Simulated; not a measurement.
# Br4Se4, r2SCAN: a self-consistent calculation at fixed positions

Program: an electronic-structure code (development build), plane waves with its own PAW datasets. The cell is a known structure type with other elements put in, at an estimated volume. It was generated, and needn't be a real material.

## Input

Lengths are in Å, energies in eV and positions fractional. Keys for the starting density, mixing and convergence are left out.

```yaml
crystal:
  lattice:
    - [-13.719717, 0.0, 0.0]
    - [0.0, -3.451795, 2.667158]
    - [0.0, 3.451795, 2.667158]
  atoms:
    - { symbol: Br, position: [0.83814, 0.94333, 0.05667] }
    - { symbol: Br, position: [0.16186, 0.05667, 0.94333] }
    - { symbol: Br, position: [0.66186, 0.44333, 0.55667] }
    - { symbol: Br, position: [0.33814, 0.55667, 0.44333] }
    - { symbol: Se, position: [0.9532, 0.1903, 0.4087] }
    - { symbol: Se, position: [0.0468, 0.4087, 0.1903] }
    - { symbol: Se, position: [0.5468, 0.6903, 0.9087] }
    - { symbol: Se, position: [0.4532, 0.9087, 0.6903] }
kpoints:
  mp_grid: { grid: [2, 4, 4], shift: [0.5, 0.5, 0.5] }
magnetization:
  spin_polarized: false
scf:
  occupations: { method: fermi_dirac }
  lower_state_search: "off"
hamiltonian:
  pseudopotentials: { kind: paw }
  xc: r2scan
total_charge: 1
basis:
  ecutwfc: 500
```

## Result

- Free energy: -33085.9170 eV per cell, -4135.7396 eV per atom (its zero depends on the PAW datasets)
- Energy extrapolated to zero smearing: -33085.8127 eV per cell
- Valence electrons: 91
- k-points at the start of the run: 6
- Spin: not polarised

Electrons near each atom are the smooth valence density's integral over a sphere (radii in Å: Br 1.40, Se 1.40). The spheres may overlap, only waves up to 11 Å⁻¹ are summed, and the values aren't ionic charges.

| Atom | Electrons |
|---|---|
| Br 1 | 6.04 |
| Br 2 | 6.04 |
| Br 3 | 6.04 |
| Br 4 | 6.04 |
| Se 5 | 15.45 |
| Se 6 | 15.45 |
| Se 7 | 15.45 |
| Se 8 | 15.45 |

Long-wave Fourier components of the smooth valence density, as its integral over the cell times exp(-iG·r), in electrons:

| h k l | d, Å | Re | Im |
|---|---|---|---|
| 2 0 0 | 6.860 | 38.0 | 0.00 |
| 1 0 1 | 4.034 | -3.11 | -35.3 |
| 1 0 -1 | 4.034 | -3.11 | 35.3 |
| 1 1 0 | 4.034 | -3.11 | -35.3 |
| 1 -1 0 | 4.034 | -3.11 | 35.3 |
| 2 0 1 | 3.595 | -0.54 | -15.8 |
| 2 0 -1 | 3.595 | 0.54 | -15.8 |
| 2 1 0 | 3.595 | 0.54 | 15.8 |
| 2 -1 0 | 3.595 | -0.54 | 15.8 |
| 0 1 -1 | 3.452 | 19.7 | 0.00 |
| 4 0 0 | 3.430 | 9.49 | 0.00 |
| 1 1 -1 | 3.348 | -20.4 | 0.00 |
| 1 -1 1 | 3.348 | 20.4 | 0.00 |
| 3 0 1 | 3.102 | -17.8 | -20.6 |

This state isn't known to be the ground state.
